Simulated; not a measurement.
# AgTb, r2SCAN: a self-consistent calculation at fixed positions

Program: an electronic-structure code (development build), plane waves with its own PAW datasets. The cell matches entry 1509553 of the Crystallography Open Database, at 0.972 times its volume per atom.

## Input

Lengths are in Å, energies in eV and positions fractional. Keys for the starting density, mixing and convergence are left out.

```yaml
crystal:
  lattice:
    - [3.5854952, 0.0, 0.0]
    - [0.0, 3.5854952, 0.0]
    - [0.0, 0.0, 3.5854952]
  atoms:
    - { symbol: Ag, position: [0.0, 0.0, 0.0] }
    - { symbol: Tb, position: [0.5, 0.5, 0.5] }
kpoints:
  mp_grid: { grid: [5, 5, 5], shift: [0.0, 0.0, 0.0] }
magnetization:
  spin_polarized: false
scf:
  occupations: { method: fermi_dirac }
  lower_state_search: standard
hamiltonian:
  pseudopotentials: { kind: paw }
  xc: r2scan
basis:
  ecutwfc: 500
```

## Result

- Free energy: -17555.9304 eV per cell, -8777.9652 eV per atom (its zero depends on the PAW datasets)
- Energy extrapolated to zero smearing: -17555.8640 eV per cell
- Valence electrons: 38
- k-points at the start of the run: 63 (the crystal's symmetry wasn't imposed)
- Spin: not polarised

Electrons near each atom are the smooth valence density's integral over a sphere (radii in Å: Ag 1.40, Tb 1.40). The spheres may overlap, only waves up to 11 Å⁻¹ are summed, and the values aren't ionic charges.

| Atom | Electrons |
|---|---|
| Ag 1 | 18.21 |
| Tb 2 | 16.80 |

Long-wave Fourier components of the smooth valence density, as its integral over the cell times exp(-iG·r), in electrons:

| h k l | d, Å | Re | Im |
|---|---|---|---|
| 0 0 1 | 3.586 | 1.13 | 0.00 |
| 0 1 0 | 3.586 | 1.13 | 0.00 |
| 1 0 0 | 3.586 | 1.13 | 0.00 |
| 0 1 1 | 2.535 | 21.0 | 0.00 |
| 0 1 -1 | 2.535 | 21.0 | 0.00 |
| 1 0 1 | 2.535 | 21.0 | 0.00 |
| 1 0 -1 | 2.535 | 21.0 | 0.00 |
| 1 1 0 | 2.535 | 21.0 | 0.00 |
| 1 -1 0 | 2.535 | 21.0 | 0.00 |
| 1 1 1 | 2.070 | 0.50 | 0.00 |
| 1 1 -1 | 2.070 | 0.50 | 0.00 |
| 1 -1 1 | 2.070 | 0.50 | 0.00 |
| 1 -1 -1 | 2.070 | 0.50 | 0.00 |
| 0 0 2 | 1.793 | 13.6 | 0.00 |

This state isn't known to be the ground state.
